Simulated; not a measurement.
# TiRu, HSE06: a self-consistent calculation at fixed positions

Program: an electronic-structure code (development build), plane waves with its own PAW datasets. The cell is strained, with displaced atoms. It was generated, and needn't be a real material.

## Input

Lengths are in Å, energies in eV and positions fractional. Keys for the starting density, mixing and convergence are left out.

```yaml
crystal:
  lattice:
    - [3.001769, 0.062716, -0.027034]
    - [0.062716, 3.098349, 0.00661]
    - [-0.027034, 0.00661, 3.107081]
  atoms:
    - { symbol: Ti, position: [0.496872, 0.424351, 0.478126] }
    - { symbol: Ru, position: [0.974695, 0.93704, 0.027092] }
kpoints:
  mp_grid: { grid: [5, 4, 4], shift: [0, 0, 0] }
magnetization:
  spin_polarized: false
scf:
  occupations: { method: fermi_dirac }
hamiltonian:
  pseudopotentials: { kind: paw }
  xc: hse06
basis:
  ecutwfc: 420
```

## Result

The hybrid ran on the mesh above. Its free energy and density were then corrected to a 6×6×6 mesh, by adding the change that a PBE run showed between the two meshes.

- Free energy: -8381.2075 eV per cell, -4190.6037 eV per atom (its zero depends on the PAW datasets)
- Valence electrons: 28
- k-points at the start of the run: 42
- Spin: not polarised

Electrons near each atom are the smooth valence density's integral over a sphere (radii in Å: Ti 1.40, Ru 1.40). The spheres may overlap, only waves up to 11 Å⁻¹ are summed, and the values aren't ionic charges.

| Atom | Electrons |
|---|---|
| Ti 1 | 11.19 |
| Ru 2 | 15.39 |

Long-wave Fourier components of the smooth valence density, as its integral over the cell times exp(-iG·r), in electrons:

| h k l | d, Å | Re | Im |
|---|---|---|---|
| 0 0 1 | 3.107 | 2.47 | -2.74 |
| 0 1 0 | 3.096 | 2.60 | 0.43 |
| 1 0 0 | 2.999 | 2.33 | 1.41 |
| 1 1 0 | 2.200 | 10.3 | 6.02 |
| 0 1 1 | 2.198 | 10.8 | 4.52 |
| 0 1 -1 | 2.188 | 10.5 | 5.27 |
| 1 0 -1 | 2.177 | 11.4 | 1.50 |
| 1 0 1 | 2.139 | 11.4 | 0.73 |
| 1 -1 0 | 2.111 | 10.6 | -3.67 |
| 1 1 -1 | 1.804 | -0.32 | 1.68 |
| 1 1 1 | 1.787 | 1.01 | -0.66 |
| 1 -1 -1 | 1.759 | 1.18 | 1.89 |
| 1 -1 1 | 1.734 | 0.32 | -0.50 |
| 0 0 2 | 1.553 | 6.19 | -0.26 |

This state isn't known to be the ground state.
